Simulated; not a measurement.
# VCl2, PBE +U: a self-consistent calculation at fixed positions

Program: an electronic-structure code (development build), plane waves with its own PAW datasets. The cell is strained, with displaced atoms. It was generated, and needn't be a real material.

## Input

Lengths are in Å, energies in eV and positions fractional. Keys for the starting density, mixing and convergence are left out.

```yaml
crystal:
  lattice:
    - [1.761896, 3.026299, -0.17226]
    - [-1.783699, 3.038887, 0.042518]
    - [-0.347821, -0.121307, 5.659887]
  atoms:
    - { symbol: V, position: [0.992524, 0.001607, 0.007281] }
    - { symbol: Cl, position: [0.344237, 0.335924, 0.257884] }
    - { symbol: Cl, position: [0.671853, 0.66093, 0.744431] }
kpoints:
  mp_grid: { grid: [6, 6, 3], shift: [0.5, 0.5, 0.0] }
magnetization:
  spin_polarized: true
scf:
  occupations: { method: cold, width: 0.2068 }
hamiltonian:
  pseudopotentials: { kind: paw }
  xc: pbe
  hubbard:
    projectors: atomic
    sites: [{ species: V, l: d, u: 3.06, j: 0.81 }]
    double_counting: amf
basis:
  ecutwfc: 420
```

## Result

- Free energy: -5075.9683 eV per cell, -1691.9894 eV per atom (its zero depends on the PAW datasets)
- Energy extrapolated to zero smearing: -5075.9683 eV per cell
- Valence electrons: 27
- k-points at the start of the run: 54
- Spin: collinear
- Total spin moment of the cell: about 1.0 μB

Electrons near each atom are the smooth valence density's integral over a sphere (radii in Å: V 1.40, Cl 1.28). The spheres may overlap, only waves up to 11 Å⁻¹ are summed, and the values aren't ionic charges. The spin moments are the program's own, from other spheres that don't overlap.

| Atom | Electrons | Spin moment, μB |
|---|---|---|
| V 1 | 12.02 | 0.77 |
| Cl 2 | 6.30 | 0.03 |
| Cl 3 | 6.29 | 0.03 |

Eigenvalues of the Hubbard occupation matrices (spin up; spin down):

- V 1 3d: 0.07 0.23 0.29 0.98 0.98; 0.08 0.08 0.25 0.32 0.97

Long-wave Fourier components of the smooth valence density, as the integral over the cell of the density times exp(-iG·r), in electrons:

| h k l | d, Å | Re | Im |
|---|---|---|---|
| 0 0 1 | 5.625 | 10.6 | -0.49 |
| 0 1 0 | 3.062 | 4.67 | -0.13 |
| 1 0 0 | 3.033 | 4.76 | 0.58 |
| 1 1 0 | 3.030 | 5.11 | 0.45 |
| 1 0 -1 | 2.823 | 13.6 | 0.51 |
| 0 0 2 | 2.812 | 1.63 | -0.65 |
| 0 1 1 | 2.789 | 2.68 | -0.46 |
| 1 1 -1 | 2.718 | 2.53 | 0.83 |
| 1 1 1 | 2.621 | 12.6 | -0.31 |
| 0 1 -1 | 2.599 | 12.3 | 0.35 |
| 1 0 1 | 2.539 | 2.87 | 0.28 |
| 1 0 -2 | 2.206 | 8.20 | 0.84 |
| 0 1 2 | 2.164 | 8.42 | -0.66 |
| 1 1 -2 | 2.108 | 7.85 | 0.76 |

This state isn't known to be the ground state.
